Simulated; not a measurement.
# Ge2Cd2Ba, PBE: a self-consistent calculation at fixed positions

Program: an electronic-structure code (development build), plane waves with its own PAW datasets. The cell is strained, with displaced atoms. It was generated, and needn't be a real material.

## Input

Lengths are in Å, energies in eV and positions fractional. Keys for the starting density, mixing and convergence are left out.

```yaml
crystal:
  lattice:
    - [0.007439, 4.666289, 0.027994]
    - [4.718032, 0.007439, -0.004416]
    - [2.368134, 2.302635, -5.753794]
  atoms:
    - { symbol: Ge, position: [0.382733, 0.387309, 0.223324] }
    - { symbol: Ge, position: [0.594372, 0.622119, 0.773765] }
    - { symbol: Cd, position: [0.739459, 0.26229, 0.485983] }
    - { symbol: Cd, position: [0.249891, 0.752102, 0.490637] }
    - { symbol: Ba, position: [0.991417, 0.023608, 0.992447] }
kpoints:
  mp_grid: { grid: [4, 4, 3], shift: [0.5, 0.5, 0.5] }
magnetization:
  spin_polarized: false
scf:
  occupations: { method: fermi_dirac, width: 0.0515 }
  lower_state_search: "off"
hamiltonian:
  pseudopotentials: { kind: paw }
  xc: pbe
basis:
  ecutwfc: 420
```

## Result

- Free energy: -31050.2348 eV per cell, -6210.0470 eV per atom (its zero depends on the PAW datasets)
- Energy extrapolated to zero smearing: -31050.2270 eV per cell
- Valence electrons: 78
- k-points at the start of the run: 24
- Spin: not polarised

Electrons near each atom are the smooth valence density's integral over a sphere (radii in Å: Ge 1.40, Cd 1.40, Ba 1.40). The spheres may overlap, only waves up to 11 Å⁻¹ are summed, and the values aren't ionic charges.

| Atom | Electrons |
|---|---|
| Ge 1 | 12.92 |
| Ge 2 | 12.88 |
| Cd 3 | 18.77 |
| Cd 4 | 18.76 |
| Ba 5 | 7.35 |

Long-wave Fourier components of the smooth valence density, as its integral over the cell times exp(-iG·r), in electrons:

| h k l | d, Å | Re | Im |
|---|---|---|---|
| 0 0 1 | 5.765 | -24.2 | -2.21 |
| 0 1 1 | 4.370 | -11.8 | -0.20 |
| 0 1 0 | 4.364 | -12.5 | -0.29 |
| 1 0 0 | 4.343 | -13.5 | -1.03 |
| 1 0 1 | 4.308 | -9.67 | -0.63 |
| 1 1 1 | 3.323 | -4.24 | -0.91 |
| 1 -1 0 | 3.312 | -4.40 | 0.61 |
| 1 0 -1 | 2.984 | 13.3 | 0.59 |
| 0 1 2 | 2.983 | 12.9 | -0.29 |
| 0 1 -1 | 2.977 | 15.1 | -1.21 |
| 1 0 2 | 2.949 | 12.3 | 1.16 |
| 1 1 0 | 2.888 | 32.5 | -0.46 |
| 1 -1 -1 | 2.884 | 33.6 | 1.02 |
| 0 0 2 | 2.883 | 10.9 | 3.80 |

This state isn't known to be the ground state.
